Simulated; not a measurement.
# F6Cr2K2, PBE: a self-consistent calculation at fixed positions

Program: an electronic-structure code (development build), plane waves with its own PAW datasets. The cell is strained, with displaced atoms. It was generated, and needn't be a real material.

## Input

Lengths are in Å, energies in eV and positions fractional. Keys for the starting density, mixing and convergence are left out.

```yaml
crystal:
  lattice:
    - [-0.40399, 5.922074, -0.027984]
    - [2.79186, 2.931193, 4.353697]
    - [2.800481, 2.97296, -4.387539]
  atoms:
    - { symbol: F, position: [0.988174, 0.212183, 0.206233] }
    - { symbol: F, position: [0.020237, 0.763119, 0.756657] }
    - { symbol: F, position: [0.4987, 0.246272, 0.78291] }
    - { symbol: F, position: [0.523453, 0.743445, 0.225077] }
    - { symbol: F, position: [0.403676, 0.279652, 0.302452] }
    - { symbol: F, position: [0.593455, 0.691145, 0.700036] }
    - { symbol: Cr, position: [0.481478, 0.528698, 0.527141] }
    - { symbol: K, position: [0.993886, 0.268464, 0.741645] }
    - { symbol: K, position: [0.981041, 0.773253, 0.26565] }
    - { symbol: Cr, position: [0.503112, 0.011335, 0.978915] }
kpoints:
  mp_grid: { grid: [4, 4, 4], shift: [0.0, 0.0, 0.5] }
magnetization:
  spin_polarized: false
scf:
  occupations: { method: fermi_dirac }
  lower_state_search: "off"
hamiltonian:
  pseudopotentials: { kind: paw }
  xc: pbe
basis:
  ecutwfc: 420
```

## Result

- Free energy: -14684.2938 eV per cell, -1468.4294 eV per atom (its zero depends on the PAW datasets)
- Energy extrapolated to zero smearing: -14684.0114 eV per cell
- Valence electrons: 88
- k-points at the start of the run: 32
- Spin: not polarised

Electrons near each atom are the smooth valence density's integral over a sphere (radii in Å: F 0.96, Cr 1.40, K 1.40). The spheres may overlap, only waves up to 11 Å⁻¹ are summed, and the values aren't ionic charges.

| Atom | Electrons |
|---|---|
| F 1 | 6.66 |
| F 2 | 6.69 |
| F 3 | 6.71 |
| F 4 | 6.66 |
| F 5 | 6.68 |
| F 6 | 6.74 |
| Cr 7 | 13.25 |
| K 8 | 7.83 |
| K 9 | 7.82 |
| Cr 10 | 13.28 |

Long-wave Fourier components of the smooth valence density, as its integral over the cell times exp(-iG·r), in electrons:

| h k l | d, Å | Re | Im |
|---|---|---|---|
| 0 0 1 | 4.942 | -0.68 | 3.63 |
| 0 1 0 | 4.930 | -1.22 | 1.02 |
| 1 0 1 | 4.924 | -1.95 | -1.47 |
| 1 1 0 | 4.880 | -1.90 | 0.09 |
| 0 1 -1 | 4.370 | 22.0 | -0.92 |
| 1 0 0 | 4.366 | -19.7 | 0.39 |
| 1 1 1 | 4.066 | -20.1 | 1.14 |
| 1 -1 1 | 3.097 | -16.3 | -5.34 |
| 1 1 -1 | 3.081 | -16.0 | -0.46 |
| 0 1 1 | 2.991 | 19.5 | -6.89 |
| 1 0 2 | 2.989 | -16.5 | -3.92 |
| 1 2 0 | 2.965 | -16.2 | 6.36 |
| 2 1 1 | 2.960 | 20.9 | -4.58 |
| 1 -1 2 | 2.624 | 4.28 | -2.82 |

This state isn't known to be the ground state.
